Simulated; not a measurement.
# Fe2O2ClBr, PBE +U: a self-consistent calculation at fixed positions

Program: an electronic-structure code (development build), plane waves with its own PAW datasets. The cell is a crystal's, with a point defect. It was generated, and needn't be a real material.

## Input

Lengths are in Å, energies in eV and positions fractional. Keys for the starting density, mixing and convergence are left out.

```yaml
crystal:
  lattice:
    - [3.783206, -0.018459, -0.0228]
    - [-0.016244, 3.2758, 0.001549]
    - [-0.046511, 0.003592, 7.68173]
  atoms:
    - { symbol: Fe, position: [0.985598, 0.516715, 0.085693], spin: 4.0 }
    - { symbol: Fe, position: [0.49172, 0.090318, 0.900715], spin: -4.0 }
    - { symbol: O, position: [0.006123, 0.965788, 0.919393] }
    - { symbol: O, position: [0.46262, 0.55016, 0.087662] }
    - { symbol: Cl, position: [0.033869, 0.980039, 0.320266] }
    - { symbol: Br, position: [0.536766, 0.48425, 0.680156] }
kpoints:
  mp_grid: { grid: [5, 6, 3], shift: [0.0, 0.5, 0.0] }
magnetization:
  spin_polarized: true
scf:
  occupations: { method: fermi_dirac }
  lower_state_search: "off"
hamiltonian:
  pseudopotentials: { kind: paw }
  xc: pbe
  hubbard:
    projectors: all-electron-ortho-atomic
    sites: [{ species: Fe, l: d, u_eff: 3.06 }]
basis:
  ecutwfc: 420
```

## Result

- Free energy: -13954.5198 eV per cell, -2325.7533 eV per atom (its zero depends on the PAW datasets)
- Energy extrapolated to zero smearing: -13954.5114 eV per cell
- Valence electrons: 58
- k-points at the start of the run: 45
- Spin: collinear
- Total spin moment of the cell: about 0.0 μB

Electrons near each atom are the smooth valence density's integral over a sphere (radii in Å: Fe 1.40, O 0.95, Cl 1.28, Br 1.40). The spheres may overlap, only waves up to 11 Å⁻¹ are summed, and the values aren't ionic charges. The spin moments are the program's own, from other spheres that don't overlap.

| Atom | Electrons | Spin moment, μB |
|---|---|---|
| Fe 1 | 16.02 | 3.56 |
| Fe 2 | 16.04 | -3.54 |
| O 3 | 5.76 | -0.02 |
| O 4 | 5.74 | 0.03 |
| Cl 5 | 6.22 | 0.21 |
| Br 6 | 6.29 | -0.21 |

Long-wave Fourier components of the smooth valence density, as its integral over the cell times exp(-iG·r), in electrons:

| h k l | d, Å | Re | Im |
|---|---|---|---|
| 0 0 1 | 7.681 | 29.5 | 0.63 |
| 0 0 2 | 3.841 | 9.21 | 1.17 |
| 1 0 0 | 3.783 | 0.61 | -0.94 |
| 1 0 -1 | 3.410 | 1.53 | 14.3 |
| 1 0 1 | 3.377 | -0.63 | -15.5 |
| 0 1 0 | 3.276 | -1.00 | -2.48 |
| 0 1 1 | 3.014 | 3.12 | 7.85 |
| 0 1 -1 | 3.012 | -7.08 | -11.7 |
| 1 0 -2 | 2.712 | 0.17 | 8.04 |
| 1 0 2 | 2.679 | 3.06 | -8.46 |
| 0 0 3 | 2.560 | 0.96 | -0.31 |
| 0 1 2 | 2.493 | 3.90 | 26.3 |
| 0 1 -2 | 2.491 | -8.13 | -26.8 |
| 1 -1 0 | 2.488 | -6.66 | -8.18 |

This state isn't known to be the ground state.
